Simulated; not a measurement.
# N4Be4Eu2, a composed functional: a self-consistent calculation at fixed positions

Program: an electronic-structure code (development build), plane waves with its own PAW datasets. The cell is a known structure type with other elements put in, then strained and with its atoms displaced. It was generated, and needn't be a real material.

## Input

Lengths are in Å, energies in eV and positions fractional. Keys for the starting density, mixing and convergence are left out.

```yaml
crystal:
  lattice:
    - [-2.845163, 2.843523, 3.517852]
    - [2.853009, -2.854467, 3.533041]
    - [2.84668, 2.855983, -3.526699]
  atoms:
    - { symbol: "N", position: [0.344722, 0.826317, 0.160049] }
    - { symbol: "N", position: [0.82921, 0.651165, 0.505692] }
    - { symbol: "N", position: [0.684798, 0.189747, 0.847394] }
    - { symbol: "N", position: [0.160051, 0.341501, 0.499851] }
    - { symbol: Be, position: [0.874045, 0.378383, 0.244803] }
    - { symbol: Be, position: [0.395126, 0.123224, 0.51154] }
    - { symbol: Be, position: [0.101673, 0.614252, 0.721591] }
    - { symbol: Be, position: [0.616506, 0.872704, 0.503712] }
    - { symbol: Eu, position: [0.242631, 0.258028, 0.005451] }
    - { symbol: Eu, position: [0.754782, 0.784277, 0.020088] }
kpoints:
  mp_grid: { grid: [4, 4, 5], shift: [0.5, 0.5, 0.0] }
magnetization:
  spin_polarized: false
scf:
  occupations: { method: gaussian, width: 0.2046 }
  lower_state_search: "off"
hamiltonian:
  pseudopotentials: { kind: paw }
  xc:
    exchange: { pbe: { weight: 1.0, kappa: 0.817, mu: 0.1727 } }
    correlation: lda
basis:
  ecutwfc: 420
```

## Result

- Free energy: -19494.6729 eV per cell, -1949.4673 eV per atom (its zero depends on the PAW datasets)
- Energy extrapolated to zero smearing: -19494.3651 eV per cell
- Valence electrons: 62
- k-points at the start of the run: 40
- Spin: not polarised

Electrons near each atom are the smooth valence density's integral over a sphere (radii in Å: N 1.02, Be 1.31, Eu 1.40). The spheres may overlap, only waves up to 11 Å⁻¹ are summed, and the values aren't ionic charges.

| Atom | Electrons |
|---|---|
| N 1 | 5.01 |
| N 2 | 5.10 |
| N 3 | 5.09 |
| N 4 | 5.04 |
| Be 5 | 3.96 |
| Be 6 | 3.32 |
| Be 7 | 4.07 |
| Be 8 | 3.46 |
| Eu 9 | 14.85 |
| Eu 10 | 14.86 |

Long-wave Fourier components of the smooth valence density, as its integral over the cell times exp(-iG·r), in electrons:

| h k l | d, Å | Re | Im |
|---|---|---|---|
| 0 1 -1 | 4.439 | 1.42 | 0.05 |
| 0 1 0 | 4.437 | 0.69 | -0.59 |
| 1 0 -1 | 4.428 | -0.38 | -0.46 |
| 1 0 0 | 4.426 | 1.20 | 0.74 |
| 0 0 1 | 4.031 | 18.1 | -1.83 |
| 1 -1 0 | 4.029 | 16.9 | 3.71 |
| 1 1 -1 | 3.525 | -2.96 | 0.66 |
| 1 -1 -1 | 2.850 | 10.9 | 4.05 |
| 1 -1 1 | 2.850 | 12.6 | 1.38 |
| 0 2 -1 | 2.658 | -21.9 | 3.85 |
| 1 1 -2 | 2.655 | -21.2 | -1.58 |
| 1 1 0 | 2.653 | -20.5 | 1.25 |
| 2 0 -1 | 2.648 | -21.2 | -0.40 |
| 1 -2 1 | 2.400 | 9.38 | -0.03 |

This state isn't known to be the ground state.
